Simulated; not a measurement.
# FeCl5, PBE: a self-consistent calculation at fixed positions

Program: an electronic-structure code (development build), plane waves with its own PAW datasets. The system is an isolated atom, molecule or cluster in a periodic box.

## Input

Lengths are in Å, energies in eV and positions fractional. Keys for the starting density, mixing and convergence are left out.

```yaml
crystal:
  lattice:
    - [14.901599, 0.0, 0.0]
    - [0.0, 15.310332, 0.0]
    - [0.0, 0.0, 14.626338]
  atoms:
    - { symbol: Fe, position: [0.522932497, 0.499665085, 0.4822824] }
    - { symbol: Cl, position: [0.551626476, 0.457467109, 0.612407977] }
    - { symbol: Cl, position: [0.380432439, 0.490527547, 0.441289917] }
    - { symbol: Cl, position: [0.619567561, 0.550217609, 0.387592023] }
    - { symbol: Cl, position: [0.540348313, 0.370276222, 0.428479431] }
    - { symbol: Cl, position: [0.502146256, 0.629723778, 0.532369144] }
kpoints:
  mp_grid: { grid: [1, 1, 1], shift: [0.0, 0.0, 0.0] }
magnetization:
  spin_polarized: false
scf:
  occupations: { method: cold, width: 0.015 }
  lower_state_search: "off"
hamiltonian:
  pseudopotentials: { kind: paw }
  xc: pbe
basis:
  ecutwfc: 420
```

## Result

- Free energy: -9879.1647 eV per cell, -1646.5275 eV per atom (its zero depends on the PAW datasets)
- Energy extrapolated to zero smearing: -9879.1630 eV per cell
- Valence electrons: 51
- k-points at the start of the run: 1
- Spin: not polarised

Electrons near each atom are the smooth valence density's integral over a sphere (radii in Å: Fe 1.40, Cl 1.28). The spheres may overlap, only waves up to 11 Å⁻¹ are summed, and the values aren't ionic charges.

| Atom | Electrons |
|---|---|
| Fe 1 | 16.40 |
| Cl 2 | 6.18 |
| Cl 3 | 6.08 |
| Cl 4 | 6.12 |
| Cl 5 | 6.15 |
| Cl 6 | 6.15 |

Long-wave Fourier components of the smooth valence density, as its integral over the cell times exp(-iG·r), in electrons:

| h k l | d, Å | Re | Im |
|---|---|---|---|
| 0 1 0 | 15.310 | -44.8 | -0.12 |
| 1 0 0 | 14.902 | -45.3 | 6.20 |
| 0 0 1 | 14.626 | -45.0 | -5.79 |
| 1 1 0 | 10.679 | 39.7 | -4.90 |
| 1 -1 0 | 10.679 | 39.6 | -5.52 |
| 0 1 1 | 10.576 | 38.8 | 4.88 |
| 0 1 -1 | 10.576 | 40.4 | -5.32 |
| 1 0 1 | 10.438 | 41.2 | -0.62 |
| 1 0 -1 | 10.438 | 39.4 | -8.57 |
| 1 1 1 | 8.625 | -34.9 | 1.26 |
| 1 1 -1 | 8.625 | -35.9 | 6.54 |
| 1 -1 1 | 8.625 | -36.7 | -0.52 |
| 1 -1 -1 | 8.625 | -33.5 | 7.91 |
| 0 2 0 | 7.655 | 30.7 | 0.29 |

This state isn't known to be the ground state.
